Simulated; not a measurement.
# W2O4, r2SCAN: a self-consistent calculation at fixed positions

Program: an electronic-structure code (development build), plane waves with its own PAW datasets. The cell is a known structure type with other elements put in, at an estimated volume. It was generated, and needn't be a real material.

## Input

Lengths are in Å, energies in eV and positions fractional. Keys for the starting density, mixing and convergence are left out.

```yaml
crystal:
  lattice:
    - [4.32625531, 0.0, 0.0]
    - [0.0, 4.32625531, 0.0]
    - [0.0, 0.0, 2.81428043]
  atoms:
    - { symbol: W, position: [0.0, 0.0, 0.0] }
    - { symbol: W, position: [0.5, 0.5, 0.5] }
    - { symbol: O, position: [0.307, 0.307, 0.0] }
    - { symbol: O, position: [0.193, 0.807, 0.5] }
    - { symbol: O, position: [0.693, 0.693, 0.0] }
    - { symbol: O, position: [0.807, 0.193, 0.5] }
kpoints:
  mp_grid: { grid: [4, 4, 6], shift: [0.5, 0.5, 0.5] }
magnetization:
  spin_polarized: false
scf:
  occupations: { method: fermi_dirac }
  lower_state_search: "off"
hamiltonian:
  pseudopotentials: { kind: paw }
  xc: r2scan
basis:
  ecutwfc: 500
```

## Result

- Free energy: -23064.1975 eV per cell, -3844.0329 eV per atom (its zero depends on the PAW datasets)
- Energy extrapolated to zero smearing: -23064.1476 eV per cell
- Valence electrons: 52
- k-points at the start of the run: 9
- Spin: not polarised

Electrons near each atom are the smooth valence density's integral over a sphere (radii in Å: W 1.40, O 0.95). The spheres may overlap, only waves up to 11 Å⁻¹ are summed, and the values aren't ionic charges.

| Atom | Electrons |
|---|---|
| W 1 | 14.74 |
| W 2 | 14.74 |
| O 3 | 6.18 |
| O 4 | 6.18 |
| O 5 | 6.18 |
| O 6 | 6.18 |

Long-wave Fourier components of the smooth valence density, as its integral over the cell times exp(-iG·r), in electrons:

| h k l | d, Å | Re | Im |
|---|---|---|---|
| 1 1 0 | 3.059 | 17.2 | 0.00 |
| 1 -1 0 | 3.059 | 17.2 | 0.00 |
| 0 1 1 | 2.359 | 5.61 | 0.00 |
| 0 1 -1 | 2.359 | 5.61 | 0.00 |
| 1 0 1 | 2.359 | 5.61 | 0.00 |
| 1 0 -1 | 2.359 | 5.61 | 0.00 |
| 0 2 0 | 2.163 | -0.99 | 0.00 |
| 2 0 0 | 2.163 | -0.99 | 0.00 |
| 1 1 1 | 2.071 | -11.4 | 0.00 |
| 1 1 -1 | 2.071 | -11.4 | 0.00 |
| 1 -1 1 | 2.071 | 11.4 | 0.00 |
| 1 -1 -1 | 2.071 | 11.4 | 0.00 |
| 1 2 0 | 1.935 | 7.39 | 0.00 |
| 1 -2 0 | 1.935 | -7.39 | 0.00 |

This state isn't known to be the ground state.
